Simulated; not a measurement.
# LuBH4, PBE: a self-consistent calculation at fixed positions

Program: an electronic-structure code (development build), plane waves with its own PAW datasets. The cell is a known structure type with other elements put in, at an estimated volume. It was generated, and needn't be a real material.

## Input

Lengths are in Å, energies in eV and positions fractional. Keys for the starting density, mixing and convergence are left out.

```yaml
crystal:
  lattice:
    - [2.409564, 2.304705, 0.0]
    - [2.409564, -2.304705, 0.0]
    - [0.0, 0.0, -3.510093]
  atoms:
    - { symbol: Lu, position: [0.0, 0.0, 0.0] }
    - { symbol: B, position: [0.5, 0.5, 0.5] }
    - { symbol: H, position: [0.501, 0.259, 0.673] }
    - { symbol: H, position: [0.499, 0.741, 0.673] }
    - { symbol: H, position: [0.259, 0.501, 0.327] }
    - { symbol: H, position: [0.741, 0.499, 0.327] }
kpoints:
  mp_grid: { grid: [5, 5, 5], shift: [0.5, 0.5, 0.0] }
magnetization:
  spin_polarized: false
scf:
  occupations: { method: fermi_dirac }
  lower_state_search: "off"
hamiltonian:
  pseudopotentials: { kind: paw }
  xc: pbe
basis:
  ecutwfc: 420
```

## Result

- Free energy: -14948.2730 eV per cell, -2491.3788 eV per atom (its zero depends on the PAW datasets)
- Energy extrapolated to zero smearing: -14948.2591 eV per cell
- Valence electrons: 32
- k-points at the start of the run: 27
- Spin: not polarised

Electrons near each atom are the smooth valence density's integral over a sphere (radii in Å: Lu 1.40, B 1.15, H 0.66). The spheres may overlap, only waves up to 11 Å⁻¹ are summed, and the values aren't ionic charges.

| Atom | Electrons |
|---|---|
| Lu 1 | 23.11 |
| B 2 | 4.67 |
| H 3 | 0.98 |
| H 4 | 0.98 |
| H 5 | 0.98 |
| H 6 | 0.98 |

Long-wave Fourier components of the smooth valence density, as its integral over the cell times exp(-iG·r), in electrons:

| h k l | d, Å | Re | Im |
|---|---|---|---|
| 0 0 1 | 3.510 | 15.5 | 0.00 |
| 0 1 0 | 3.331 | 14.9 | 0.00 |
| 1 0 0 | 3.331 | 14.9 | 0.00 |
| 0 1 1 | 2.416 | 16.5 | 1.00 |
| 0 1 -1 | 2.416 | 16.5 | -1.00 |
| 1 0 1 | 2.416 | 16.5 | -1.00 |
| 1 0 -1 | 2.416 | 16.5 | 1.00 |
| 1 1 0 | 2.410 | 16.0 | 0.00 |
| 1 -1 0 | 2.305 | 15.4 | 0.00 |
| 1 1 1 | 1.986 | 11.7 | 0.00 |
| 1 1 -1 | 1.986 | 11.7 | 0.00 |
| 1 -1 1 | 1.927 | 11.4 | 0.00 |
| 1 -1 -1 | 1.927 | 11.4 | 0.00 |
| 0 0 2 | 1.755 | 10.4 | 0.00 |

This state isn't known to be the ground state.
